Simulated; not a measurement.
# Os2S4, HSE06: a self-consistent calculation at fixed positions

Program: an electronic-structure code (development build), plane waves with its own PAW datasets. The cell is a known structure type with other elements put in, at an estimated volume. It was generated, and needn't be a real material.

## Input

Lengths are in Å, energies in eV and positions fractional. Keys for the starting density, mixing and convergence are left out.

```yaml
crystal:
  lattice:
    - [4.48632214, 0.0, 0.0]
    - [0.0, 5.47621031, 0.0]
    - [0.0, 0.0, 3.41482673]
  atoms:
    - { symbol: Os, position: [0.0, 0.0, 0.0], spin: 2.0 }
    - { symbol: Os, position: [0.5, 0.5, 0.5], spin: 2.0 }
    - { symbol: S, position: [0.1999, 0.37804, 0.0], spin: 0.0 }
    - { symbol: S, position: [0.8001, 0.62196, 0.0], spin: 0.0 }
    - { symbol: S, position: [0.6999, 0.12196, 0.5], spin: 0.0 }
    - { symbol: S, position: [0.3001, 0.87804, 0.5], spin: 0.0 }
kpoints:
  mp_grid: { grid: [2, 2, 3], shift: [0, 0, 0] }
magnetization:
  spin_polarized: true
scf:
  occupations: { method: fermi_dirac, width: 0.0314 }
hamiltonian:
  pseudopotentials: { kind: paw }
  xc: hse06
basis:
  ecutwfc: 420
```

## Result

The hybrid ran on the mesh above. Its free energy and density were then corrected to a 4×4×5 mesh, by adding the change that a PBE run showed between the two meshes.

- Free energy: -26384.2381 eV per cell, -4397.3730 eV per atom (its zero depends on the PAW datasets)
- Valence electrons: 56
- k-points at the start of the run: 8
- Spin: collinear, with every site's spin moment under 0.01 μB

Electrons near each atom are the smooth valence density's integral over a sphere (radii in Å: Os 1.40, S 1.32). The spheres may overlap, only waves up to 11 Å⁻¹ are summed, and the values aren't ionic charges.

| Atom | Electrons |
|---|---|
| Os 1 | 15.72 |
| Os 2 | 15.72 |
| S 3 | 5.94 |
| S 4 | 5.94 |
| S 5 | 5.94 |
| S 6 | 5.94 |

Long-wave Fourier components of the smooth valence density, as the integral over the cell of the density times exp(-iG·r), in electrons:

| h k l | d, Å | Re | Im |
|---|---|---|---|
| 1 1 0 | 3.470 | 18.1 | 0.00 |
| 1 -1 0 | 3.470 | 18.1 | 0.00 |
| 0 1 1 | 2.898 | 10.7 | 0.00 |
| 0 1 -1 | 2.898 | 10.7 | 0.00 |
| 0 2 0 | 2.738 | 16.9 | 0.00 |
| 1 0 1 | 2.717 | 19.0 | 0.00 |
| 1 0 -1 | 2.717 | 19.0 | 0.00 |
| 1 1 1 | 2.434 | -4.24 | 0.00 |
| 1 1 -1 | 2.434 | -4.24 | 0.00 |
| 1 -1 1 | 2.434 | 4.24 | 0.00 |
| 1 -1 -1 | 2.434 | 4.24 | 0.00 |
| 1 2 0 | 2.337 | 5.61 | 0.00 |
| 1 -2 0 | 2.337 | -5.61 | 0.00 |
| 2 0 0 | 2.243 | 8.18 | 0.00 |

This state isn't known to be the ground state.
